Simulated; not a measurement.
# Cu4F8, PBE: a self-consistent calculation at fixed positions

Program: an electronic-structure code (development build), plane waves with its own PAW datasets. The cell is a slab in vacuum. It was generated, and needn't be a real material.

## Input

Lengths are in Å, energies in eV and positions fractional. Keys for the starting density, mixing and convergence are left out.

```yaml
crystal:
  lattice:
    - [3.270029, 0.0, 0.0]
    - [-0.03082, 4.547925, 0.0]
    - [0.0, 0.0, 16.808341]
  atoms:
    - { symbol: Cu, position: [0.06062, 0.976821, 0.103161] }
    - { symbol: Cu, position: [0.250055, 0.021347, 0.37821] }
    - { symbol: Cu, position: [0.662278, 0.512541, 0.242548] }
    - { symbol: Cu, position: [0.83908, 0.522511, 0.522767] }
    - { symbol: F, position: [0.077196, 0.305223, 0.18913] }
    - { symbol: F, position: [0.264518, 0.339288, 0.457474] }
    - { symbol: F, position: [0.671118, 0.81214, 0.168941] }
    - { symbol: F, position: [0.852712, 0.809655, 0.432153] }
    - { symbol: F, position: [0.079774, 0.686994, 0.031008] }
    - { symbol: F, position: [0.224909, 0.723476, 0.30172] }
    - { symbol: F, position: [0.48449, 0.182617, 0.051612] }
    - { symbol: F, position: [0.684793, 0.212961, 0.325199] }
kpoints:
  mp_grid: { grid: [6, 4, 1], shift: [0.0, 0.0, 0.0] }
magnetization:
  spin_polarized: false
scf:
  occupations: { method: fermi_dirac }
  lower_state_search: "off"
hamiltonian:
  pseudopotentials: { kind: paw }
  xc: pbe
basis:
  ecutwfc: 420
```

## Result

- Free energy: -32959.5462 eV per cell, -2746.6288 eV per atom (its zero depends on the PAW datasets)
- Energy extrapolated to zero smearing: -32959.4039 eV per cell
- Valence electrons: 132
- k-points at the start of the run: 14
- Spin: not polarised

Electrons near each atom are the smooth valence density's integral over a sphere (radii in Å: Cu 1.40, F 0.96). The spheres may overlap, only waves up to 11 Å⁻¹ are summed, and the values aren't ionic charges.

| Atom | Electrons |
|---|---|
| Cu 1 | 19.09 |
| Cu 2 | 19.11 |
| Cu 3 | 18.96 |
| Cu 4 | 18.21 |
| F 5 | 6.68 |
| F 6 | 6.68 |
| F 7 | 6.73 |
| F 8 | 6.70 |
| F 9 | 6.59 |
| F 10 | 6.70 |
| F 11 | 6.58 |
| F 12 | 6.71 |

Long-wave Fourier components of the smooth valence density, as its integral over the cell times exp(-iG·r), in electrons:

| h k l | d, Å | Re | Im |
|---|---|---|---|
| 0 0 1 | 16.808 | -15.2 | -74.0 |
| 0 0 2 | 8.404 | 9.35 | -4.87 |
| 0 0 3 | 5.603 | -10.9 | -17.1 |
| 0 1 0 | 4.548 | -0.53 | 4.42 |
| 0 1 1 | 4.390 | 18.9 | -5.05 |
| 0 1 -1 | 4.390 | 16.5 | 10.5 |
| 0 0 4 | 4.202 | 5.28 | -11.7 |
| 0 1 2 | 4.000 | 8.37 | 7.48 |
| 0 1 -2 | 4.000 | -0.05 | -4.62 |
| 0 1 3 | 3.531 | 20.1 | -50.5 |
| 0 1 -3 | 3.531 | 23.4 | 46.3 |
| 0 0 5 | 3.362 | -7.81 | -3.54 |
| 1 0 0 | 3.270 | 17.1 | 2.53 |
| 1 0 1 | 3.210 | -1.03 | -7.51 |

This state isn't known to be the ground state.
